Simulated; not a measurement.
# BaFeO3, r2SCAN: a self-consistent calculation at fixed positions

Program: an electronic-structure code (development build), plane waves with its own PAW datasets. The cell is a known structure type with other elements put in, at an estimated volume. It was generated, and needn't be a real material.

## Input

Lengths are in Å, energies in eV and positions fractional. Keys for the starting density, mixing and convergence are left out.

```yaml
crystal:
  lattice:
    - [-3.94495215, 0.0, 0.0]
    - [0.0, -2.80734282, 2.81476277]
    - [0.0, 2.80734282, 2.81476277]
  atoms:
    - { symbol: Ba, position: [0.0, 0.0, 0.0] }
    - { symbol: Fe, position: [0.5, 0.5169, 0.5169] }
    - { symbol: O, position: [0.0, 0.401, 0.401] }
    - { symbol: O, position: [0.5, 0.9926, 0.5046] }
    - { symbol: O, position: [0.5, 0.5046, 0.9926] }
kpoints:
  mp_grid: { grid: [5, 5, 5], shift: [0.0, 0.0, 0.0] }
magnetization:
  spin_polarized: false
scf:
  occupations: { method: tetrahedron }
  lower_state_search: "off"
hamiltonian:
  pseudopotentials: { kind: paw }
  xc: r2scan
basis:
  ecutwfc: 500
```

## Result

- Free energy: -12156.2830 eV per cell, -2431.2566 eV per atom (its zero depends on the PAW datasets)
- Valence electrons: 44
- k-points at the start of the run: 27
- Spin: not polarised

Electrons near each atom are the smooth valence density's integral over a sphere (radii in Å: Ba 1.40, Fe 1.40, O 0.95). The spheres may overlap, only waves up to 11 Å⁻¹ are summed, and the values aren't ionic charges.

| Atom | Electrons |
|---|---|
| Ba 1 | 7.51 |
| Fe 2 | 16.09 |
| O 3 | 5.63 |
| O 4 | 5.64 |
| O 5 | 5.64 |

Long-wave Fourier components of the smooth valence density, as the integral over the cell of the density times exp(-iG·r), in electrons:

| h k l | d, Å | Re | Im |
|---|---|---|---|
| 0 0 1 | 3.975 | -11.6 | -1.23 |
| 0 1 0 | 3.975 | -11.6 | -1.23 |
| 1 0 0 | 3.945 | -12.7 | 0.00 |
| 0 1 1 | 2.815 | 6.43 | 1.62 |
| 0 1 -1 | 2.807 | 9.54 | 0.00 |
| 1 0 1 | 2.800 | 10.2 | -3.98 |
| 1 0 -1 | 2.800 | 10.2 | 3.98 |
| 1 1 0 | 2.800 | 10.2 | -3.98 |
| 1 -1 0 | 2.800 | 10.2 | 3.98 |
| 1 1 1 | 2.291 | 0.79 | 5.58 |
| 1 -1 -1 | 2.291 | 0.79 | -5.58 |
| 1 1 -1 | 2.287 | 2.96 | 0.00 |
| 1 -1 1 | 2.287 | 2.96 | 0.00 |
| 0 0 2 | 1.988 | 15.9 | 1.17 |

This state isn't known to be the ground state. Spin polarisation was switched off, and a magnetic state may lie much lower.
